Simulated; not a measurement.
# Cs2InNaF6, PBE: a self-consistent calculation at fixed positions

Program: an electronic-structure code (development build), plane waves with its own PAW datasets. The cell is a slab in vacuum. It was generated, and needn't be a real material.

## Input

Lengths are in Å, energies in eV and positions fractional. Keys for the starting density, mixing and convergence are left out.

```yaml
crystal:
  lattice:
    - [8.946987, 0.0, 0.0]
    - [0.041962, 6.367401, 0.0]
    - [0.0, 0.0, 20.28905217]
  atoms:
    - { symbol: Cs, position: [0.632867, 0.896009, 0.54213835] }
    - { symbol: Cs, position: [0.134615, 0.889892, 0.54033325] }
    - { symbol: In, position: [0.388417, 0.381413, 0.54271107] }
    - { symbol: Na, position: [0.885572, 0.384267, 0.53997196] }
    - { symbol: F, position: [0.618515, 0.385815, 0.53756136] }
    - { symbol: F, position: [0.384693, 0.614203, 0.46772818] }
    - { symbol: F, position: [0.156121, 0.382508, 0.54076746] }
    - { symbol: F, position: [0.886664, 0.65777, 0.45747895] }
    - { symbol: F, position: [0.88144, 0.115863, 0.45728894] }
    - { symbol: F, position: [0.387367, 0.156375, 0.4702164] }
kpoints:
  mp_grid: { grid: [2, 3, 1], shift: [0.0, 0.0, 0.0] }
magnetization:
  spin_polarized: false
scf:
  occupations: { method: fermi_dirac }
hamiltonian:
  pseudopotentials: { kind: paw }
  xc: pbe
basis:
  ecutwfc: 420
efield:
  axis: 3
  dipole_correction: true
  amplitude: 0.229
```

## Result

- Free energy: -23279.1511 eV per cell, -2327.9151 eV per atom (its zero depends on the PAW datasets)
- Energy extrapolated to zero smearing: -23279.0416 eV per cell
- Valence electrons: 82
- k-points at the start of the run: 4
- Spin: not polarised

Electrons near each atom are the smooth valence density's integral over a sphere (radii in Å: Cs 1.40, In 1.40, Na 1.40, F 0.96). The spheres may overlap, only waves up to 11 Å⁻¹ are summed, and the values aren't ionic charges.

| Atom | Electrons |
|---|---|
| Cs 1 | 6.66 |
| Cs 2 | 6.66 |
| In 3 | 11.55 |
| Na 4 | 8.22 |
| F 5 | 6.66 |
| F 6 | 6.62 |
| F 7 | 6.66 |
| F 8 | 6.54 |
| F 9 | 6.54 |
| F 10 | 6.65 |

Long-wave Fourier components of the smooth valence density, as its integral over the cell times exp(-iG·r), in electrons:

| h k l | d, Å | Re | Im |
|---|---|---|---|
| 0 0 1 | 20.289 | -78.6 | 6.48 |
| 0 0 2 | 10.145 | 68.9 | -11.7 |
| 1 0 0 | 8.947 | -4.04 | -3.01 |
| 1 0 1 | 8.186 | 5.67 | 1.06 |
| 1 0 -1 | 8.186 | 2.25 | 4.83 |
| 0 0 3 | 6.763 | -54.5 | 14.9 |
| 1 0 2 | 6.710 | -6.83 | 0.58 |
| 1 0 -2 | 6.710 | -0.71 | -6.16 |
| 0 1 0 | 6.367 | -13.8 | -13.5 |
| 0 1 1 | 6.075 | 16.9 | 9.67 |
| 0 1 -1 | 6.075 | 9.88 | 16.6 |
| 1 0 3 | 5.395 | 7.38 | -1.57 |
| 1 0 -3 | 5.395 | -0.26 | 6.78 |
| 0 1 2 | 5.393 | -19.0 | -5.25 |

This state isn't known to be the ground state.
